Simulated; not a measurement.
# YV2O8K3, r2SCAN: a self-consistent calculation at fixed positions

Program: an electronic-structure code (development build), plane waves with its own PAW datasets. The cell matches entry 4331323 of the Crystallography Open Database, at 1.000 times its volume per atom.

## Input

Lengths are in Å, energies in eV and positions fractional. Keys for the starting density, mixing and convergence are left out.

```yaml
crystal:
  lattice:
    - [5.8889, 0.0, 0.0]
    - [-2.94445, 5.09994, 0.0]
    - [0.0, 0.0, 7.6295]
  atoms:
    - { symbol: "Y", position: [0.0, 0.0, 0.5] }
    - { symbol: V, position: [0.6667, 0.3333, 0.7485] }
    - { symbol: V, position: [0.3333, 0.6667, 0.2515] }
    - { symbol: O, position: [0.6667, 0.3333, 0.9587] }
    - { symbol: O, position: [0.3333, 0.6667, 0.0413] }
    - { symbol: O, position: [0.3504, 0.1752, 0.6735] }
    - { symbol: O, position: [0.8248, 0.1752, 0.6735] }
    - { symbol: O, position: [0.8248, 0.6496, 0.6735] }
    - { symbol: O, position: [0.1752, 0.3504, 0.3265] }
    - { symbol: O, position: [0.1752, 0.8248, 0.3265] }
    - { symbol: O, position: [0.6496, 0.8248, 0.3265] }
    - { symbol: K, position: [0.6667, 0.3333, 0.2931] }
    - { symbol: K, position: [0.3333, 0.6667, 0.7069] }
    - { symbol: K, position: [0.0, 0.0, 0.0] }
kpoints:
  mp_grid: { grid: [4, 4, 3], shift: [0.0, 0.0, 0.5] }
magnetization:
  spin_polarized: false
scf:
  occupations: { method: fermi_dirac }
  lower_state_search: "off"
hamiltonian:
  pseudopotentials: { kind: paw }
  xc: r2scan
basis:
  ecutwfc: 500
```

## Result

- Free energy: -18888.1500 eV per cell, -1349.1536 eV per atom (its zero depends on the PAW datasets)
- Energy extrapolated to zero smearing: -18888.1500 eV per cell
- Valence electrons: 112
- k-points at the start of the run: 17
- Spin: not polarised

Electrons near each atom are the smooth valence density's integral over a sphere (radii in Å: Y 1.40, V 1.40, O 0.95, K 1.40). The spheres may overlap, only waves up to 11 Å⁻¹ are summed, and the values aren't ionic charges.

| Atom | Electrons |
|---|---|
| Y 1 | 9.06 |
| V 2 | 15.28 |
| V 3 | 15.28 |
| O 4 | 5.79 |
| O 5 | 5.79 |
| O 6 | 5.79 |
| O 7 | 5.79 |
| O 8 | 5.79 |
| O 9 | 5.79 |
| O 10 | 5.79 |
| O 11 | 5.79 |
| K 12 | 7.85 |
| K 13 | 7.85 |
| K 14 | 7.79 |

Long-wave Fourier components of the smooth valence density, as its integral over the cell times exp(-iG·r), in electrons:

| h k l | d, Å | Re | Im |
|---|---|---|---|
| 0 0 1 | 7.630 | -10.9 | 0.00 |
| 0 1 0 | 5.100 | -4.69 | 0.00 |
| 1 0 0 | 5.100 | -4.69 | 0.00 |
| 1 -1 0 | 5.100 | -4.71 | 0.00 |
| 0 1 1 | 4.240 | 12.4 | 0.00 |
| 0 1 -1 | 4.240 | -23.6 | 0.00 |
| 1 0 1 | 4.240 | -23.6 | 0.00 |
| 1 0 -1 | 4.240 | 12.4 | 0.00 |
| 1 -1 1 | 4.240 | 12.4 | 0.00 |
| 1 -1 -1 | 4.240 | -23.6 | 0.00 |
| 0 0 2 | 3.815 | -25.3 | 0.00 |
| 1 0 2 | 3.055 | 16.5 | 0.00 |
| 1 0 -2 | 3.055 | 18.3 | 0.00 |
| 0 1 2 | 3.055 | 18.3 | 0.00 |

This state isn't known to be the ground state.
